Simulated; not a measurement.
# Tl2I2Ga2Ge2Li2, PBE: a self-consistent calculation at fixed positions

Program: an electronic-structure code (development build), plane waves with its own PAW datasets. The cell is a stack of two films. It was generated, and needn't be a real material.

## Input

Lengths are in Å, energies in eV and positions fractional. Keys for the starting density, mixing and convergence are left out.

```yaml
crystal:
  lattice:
    - [7.235613, -0.024173, 0.031]
    - [1.292126, -4.045132, 0.024784]
    - [0.035331, -0.039106, 8.216476]
  atoms:
    - { symbol: Tl, position: [0.783855, 0.129884, 0.137949] }
    - { symbol: Tl, position: [0.3744, 0.239796, 0.475568] }
    - { symbol: I, position: [0.352917, 0.908832, 0.074093] }
    - { symbol: I, position: [0.834139, 0.624076, 0.456103] }
    - { symbol: Ga, position: [0.383891, 0.526111, 0.753732] }
    - { symbol: Ga, position: [0.937791, 0.355524, 0.666311] }
    - { symbol: Ge, position: [0.683933, 0.415578, 0.890987] }
    - { symbol: Ge, position: [0.250344, 0.192269, 0.814559] }
    - { symbol: Li, position: [0.620104, 0.89022, 0.716956] }
    - { symbol: Li, position: [0.968841, 0.827668, 0.901054] }
kpoints:
  mp_grid: { grid: [3, 5, 3], shift: [0.5, 0.0, 0.0] }
magnetization:
  spin_polarized: false
scf:
  occupations: { method: gaussian, width: 0.0333 }
  lower_state_search: "off"
hamiltonian:
  pseudopotentials: { kind: paw }
  xc: pbe
basis:
  ecutwfc: 420
```

## Result

- Free energy: -54473.2286 eV per cell, -5447.3229 eV per atom (its zero depends on the PAW datasets)
- Energy extrapolated to zero smearing: -54473.2281 eV per cell
- Valence electrons: 120
- k-points at the start of the run: 23
- Spin: not polarised

Electrons near each atom are the smooth valence density's integral over a sphere (radii in Å: Tl 1.40, I 1.40, Ga 1.40, Ge 1.40, Li 1.40). The spheres may overlap, only waves up to 11 Å⁻¹ are summed, and the values aren't ionic charges.

| Atom | Electrons |
|---|---|
| Tl 1 | 11.42 |
| Tl 2 | 11.30 |
| I 3 | 15.15 |
| I 4 | 15.42 |
| Ga 5 | 12.69 |
| Ga 6 | 12.68 |
| Ge 7 | 13.29 |
| Ge 8 | 13.60 |
| Li 9 | 3.05 |
| Li 10 | 2.75 |

Long-wave Fourier components of the smooth valence density, as its integral over the cell times exp(-iG·r), in electrons:

| h k l | d, Å | Re | Im |
|---|---|---|---|
| 0 0 1 | 8.216 | 6.17 | 25.5 |
| 1 0 0 | 6.885 | -9.56 | 1.84 |
| 1 0 1 | 5.291 | -1.92 | -7.88 |
| 1 0 -1 | 5.263 | -23.5 | -4.70 |
| 0 0 2 | 4.108 | 2.59 | 2.14 |
| 1 1 0 | 4.074 | -8.93 | -17.9 |
| 0 1 0 | 4.041 | -11.4 | -19.3 |
| 1 1 1 | 3.669 | 33.3 | -10.2 |
| 0 1 1 | 3.640 | 32.2 | -23.1 |
| 1 1 -1 | 3.632 | 18.7 | -9.66 |
| 0 1 -1 | 3.612 | 2.74 | 20.9 |
| 1 0 2 | 3.536 | -2.20 | 4.20 |
| 1 0 -2 | 3.520 | 0.30 | 13.9 |
| 2 0 0 | 3.442 | -23.5 | 39.5 |

This state isn't known to be the ground state.
